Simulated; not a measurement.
# I2Sr4N2, PBE: a self-consistent calculation at fixed positions

Program: an electronic-structure code (development build), plane waves with its own PAW datasets. The cell is disordered. It was generated, and needn't be a real material.

## Input

Lengths are in Å, energies in eV and positions fractional. Keys for the starting density, mixing and convergence are left out.

```yaml
crystal:
  lattice:
    - [6.325735, -0.838452, 0.457083]
    - [0.920058, 5.30774, -0.944115]
    - [-1.513056, -0.202397, 7.112641]
  atoms:
    - { symbol: I, position: [0.054585, 0.059659, 0.460381] }
    - { symbol: I, position: [0.202679, 0.321883, 0.155365] }
    - { symbol: Sr, position: [0.8604, 0.749011, 0.039861] }
    - { symbol: Sr, position: [0.322495, 0.698639, 0.80611] }
    - { symbol: Sr, position: [0.672102, 0.165925, 0.734868] }
    - { symbol: Sr, position: [0.624972, 0.57255, 0.411155] }
    - { symbol: "N", position: [0.821192, 0.272398, 0.123268] }
    - { symbol: "N", position: [0.142586, 0.178339, 0.807585] }
kpoints:
  mp_grid: { grid: [3, 4, 3], shift: [0.5, 0.5, 0.0] }
magnetization:
  spin_polarized: false
scf:
  occupations: { method: fermi_dirac, width: 0.0133 }
  lower_state_search: "off"
hamiltonian:
  pseudopotentials: { kind: paw }
  xc: pbe
basis:
  ecutwfc: 420
```

## Result

- Free energy: -29968.5489 eV per cell, -3746.0686 eV per atom (its zero depends on the PAW datasets)
- Energy extrapolated to zero smearing: -29968.5466 eV per cell
- Valence electrons: 84
- k-points at the start of the run: 18
- Spin: not polarised

Electrons near each atom are the smooth valence density's integral over a sphere (radii in Å: I 1.40, Sr 1.40, N 1.02). The spheres may overlap, only waves up to 11 Å⁻¹ are summed, and the values aren't ionic charges.

| Atom | Electrons |
|---|---|
| I 1 | 15.09 |
| I 2 | 15.06 |
| Sr 3 | 8.06 |
| Sr 4 | 8.02 |
| Sr 5 | 8.07 |
| Sr 6 | 8.04 |
| N 7 | 4.49 |
| N 8 | 4.46 |

Long-wave Fourier components of the smooth valence density, as its integral over the cell times exp(-iG·r), in electrons:

| h k l | d, Å | Re | Im |
|---|---|---|---|
| 0 0 1 | 7.019 | 2.04 | -5.65 |
| 1 0 0 | 6.341 | 15.5 | -6.79 |
| 0 1 0 | 5.321 | 3.02 | -15.4 |
| 1 0 -1 | 5.041 | 2.15 | 7.19 |
| 0 1 -1 | 4.804 | -3.58 | -8.43 |
| 1 0 1 | 4.429 | -2.41 | -12.0 |
| 1 -1 0 | 4.084 | 21.9 | 9.65 |
| 1 1 0 | 4.069 | 5.48 | -9.91 |
| 1 1 -1 | 3.997 | -13.7 | 1.29 |
| 0 1 1 | 3.838 | -17.1 | 7.51 |
| 1 -1 1 | 3.681 | -8.40 | -12.3 |
| 0 0 2 | 3.509 | 0.30 | -1.65 |
| 1 -1 -1 | 3.396 | -9.57 | 20.1 |
| 0 1 -2 | 3.298 | 18.3 | 3.32 |

This state isn't known to be the ground state.
